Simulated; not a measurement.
# CdCrF6, r2SCAN: a self-consistent calculation at fixed positions

Program: an electronic-structure code (development build), plane waves with its own PAW datasets. The cell is strained, with displaced atoms. It was generated, and needn't be a real material.

## Input

Lengths are in Å, energies in eV and positions fractional. Keys for the starting density, mixing and convergence are left out.

```yaml
crystal:
  lattice:
    - [2.563639, 4.433127, -0.030066]
    - [-2.580972, 4.443134, -0.022243]
    - [-0.001363, -2.98632, 4.746978]
  atoms:
    - { symbol: Cd, position: [0.513527, 0.507868, 0.49701] }
    - { symbol: Cr, position: [0.993575, 0.004111, 0.993606] }
    - { symbol: F, position: [0.22406, 0.63315, 0.781273] }
    - { symbol: F, position: [0.934931, 0.225256, 0.78574] }
    - { symbol: F, position: [0.624055, 0.916287, 0.774256] }
    - { symbol: F, position: [0.750349, 0.386797, 0.196744] }
    - { symbol: F, position: [0.084364, 0.771505, 0.222515] }
    - { symbol: F, position: [0.368562, 0.077904, 0.243586] }
kpoints:
  mp_grid: { grid: [4, 4, 4], shift: [0.0, 0.5, 0.0] }
magnetization:
  spin_polarized: false
scf:
  occupations: { method: fermi_dirac }
  lower_state_search: "off"
hamiltonian:
  pseudopotentials: { kind: paw }
  xc: r2scan
basis:
  ecutwfc: 500
```

## Result

- Free energy: -16511.5740 eV per cell, -2063.9468 eV per atom (its zero depends on the PAW datasets)
- Energy extrapolated to zero smearing: -16511.3917 eV per cell
- Valence electrons: 76
- k-points at the start of the run: 32
- Spin: not polarised

Electrons near each atom are the smooth valence density's integral over a sphere (radii in Å: Cd 1.40, Cr 1.40, F 0.96). The spheres may overlap, only waves up to 11 Å⁻¹ are summed, and the values aren't ionic charges.

| Atom | Electrons |
|---|---|
| Cd 1 | 18.56 |
| Cr 2 | 14.70 |
| F 3 | 6.71 |
| F 4 | 6.73 |
| F 5 | 6.74 |
| F 6 | 6.72 |
| F 7 | 6.72 |
| F 8 | 6.71 |

Long-wave Fourier components of the smooth valence density, as its integral over the cell times exp(-iG·r), in electrons:

| h k l | d, Å | Re | Im |
|---|---|---|---|
| 0 0 1 | 4.729 | 1.87 | 0.20 |
| 1 1 -1 | 4.250 | 0.32 | 2.02 |
| 0 1 0 | 4.250 | -1.28 | 1.31 |
| 1 0 0 | 4.230 | -1.58 | 0.97 |
| 0 1 -1 | 3.780 | 26.6 | -2.38 |
| 1 0 -1 | 3.780 | 29.2 | -1.32 |
| 1 1 0 | 3.743 | 28.2 | -2.56 |
| 1 1 -2 | 2.787 | 21.0 | -0.98 |
| 0 1 1 | 2.771 | 18.6 | -0.32 |
| 1 0 1 | 2.761 | 20.4 | 1.88 |
| 1 -1 0 | 2.572 | 7.07 | -0.78 |
| 1 2 -1 | 2.569 | 5.25 | -2.69 |
| 2 1 -1 | 2.560 | 5.41 | -3.60 |
| 1 0 -2 | 2.401 | -7.47 | 2.48 |

This state isn't known to be the ground state.
